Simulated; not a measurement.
# In4Er4Sr4, PBE: a self-consistent calculation at fixed positions

Program: an electronic-structure code (development build), plane waves with its own PAW datasets. The cell is a known structure type with other elements put in, then strained and with its atoms displaced. It was generated, and needn't be a real material.

## Input

Lengths are in Å, energies in eV and positions fractional. Keys for the starting density, mixing and convergence are left out.

```yaml
crystal:
  lattice:
    - [7.958684, -0.448278, -0.196551]
    - [-0.279437, 4.863675, -0.019056]
    - [-0.205555, -0.031971, 8.18912]
  atoms:
    - { symbol: In, position: [0.332429, 0.263838, 0.422] }
    - { symbol: In, position: [0.187318, 0.745661, 0.936507] }
    - { symbol: In, position: [0.822981, 0.290659, 0.097781] }
    - { symbol: In, position: [0.668218, 0.735159, 0.580792] }
    - { symbol: Er, position: [0.005481, 0.258593, 0.705273] }
    - { symbol: Er, position: [0.48381, 0.758671, 0.203221] }
    - { symbol: Er, position: [0.506795, 0.301742, 0.808274] }
    - { symbol: Er, position: [0.965218, 0.7541, 0.316664] }
    - { symbol: Sr, position: [0.216225, 0.221799, 0.113068] }
    - { symbol: Sr, position: [0.315513, 0.714301, 0.61757] }
    - { symbol: Sr, position: [0.710806, 0.301513, 0.389332] }
    - { symbol: Sr, position: [0.771596, 0.7822, 0.900552] }
kpoints:
  mp_grid: { grid: [3, 4, 3], shift: [0.0, 0.0, 0.5] }
magnetization:
  spin_polarized: false
scf:
  occupations: { method: fermi_dirac }
  lower_state_search: "off"
hamiltonian:
  pseudopotentials: { kind: paw }
  xc: pbe
basis:
  ecutwfc: 420
```

## Result

- Free energy: -84907.6744 eV per cell, -7075.6395 eV per atom (its zero depends on the PAW datasets)
- Energy extrapolated to zero smearing: -84906.5026 eV per cell
- Valence electrons: 180
- k-points at the start of the run: 19
- Spin: not polarised

Electrons near each atom are the smooth valence density's integral over a sphere (radii in Å: In 1.40, Er 1.40, Sr 1.40). The spheres may overlap, only waves up to 11 Å⁻¹ are summed, and the values aren't ionic charges.

| Atom | Electrons |
|---|---|
| In 1 | 11.76 |
| In 2 | 11.72 |
| In 3 | 11.77 |
| In 4 | 11.82 |
| Er 5 | 19.98 |
| Er 6 | 20.04 |
| Er 7 | 20.06 |
| Er 8 | 20.05 |
| Sr 9 | 8.39 |
| Sr 10 | 8.37 |
| Sr 11 | 8.45 |
| Sr 12 | 8.34 |

Long-wave Fourier components of the smooth valence density, as its integral over the cell times exp(-iG·r), in electrons:

| h k l | d, Å | Re | Im |
|---|---|---|---|
| 0 0 1 | 8.181 | -0.41 | -1.90 |
| 1 0 0 | 7.912 | -4.92 | 2.82 |
| 1 0 -1 | 5.837 | -4.41 | -2.16 |
| 1 0 1 | 5.549 | 0.43 | -3.94 |
| 0 1 0 | 4.840 | -11.4 | 1.46 |
| 1 -1 0 | 4.355 | 7.49 | 0.36 |
| 0 1 -1 | 4.188 | -27.8 | 4.31 |
| 0 1 1 | 4.144 | 32.2 | -7.13 |
| 0 0 2 | 4.091 | -28.3 | 2.90 |
| 2 0 0 | 3.956 | 22.4 | 9.49 |
| 1 1 0 | 3.934 | 3.04 | -5.59 |
| 1 -1 -1 | 3.872 | -7.99 | -4.55 |
| 1 -1 1 | 3.818 | -19.6 | 4.36 |
| 1 0 -2 | 3.711 | -0.47 | -3.38 |

This state isn't known to be the ground state.
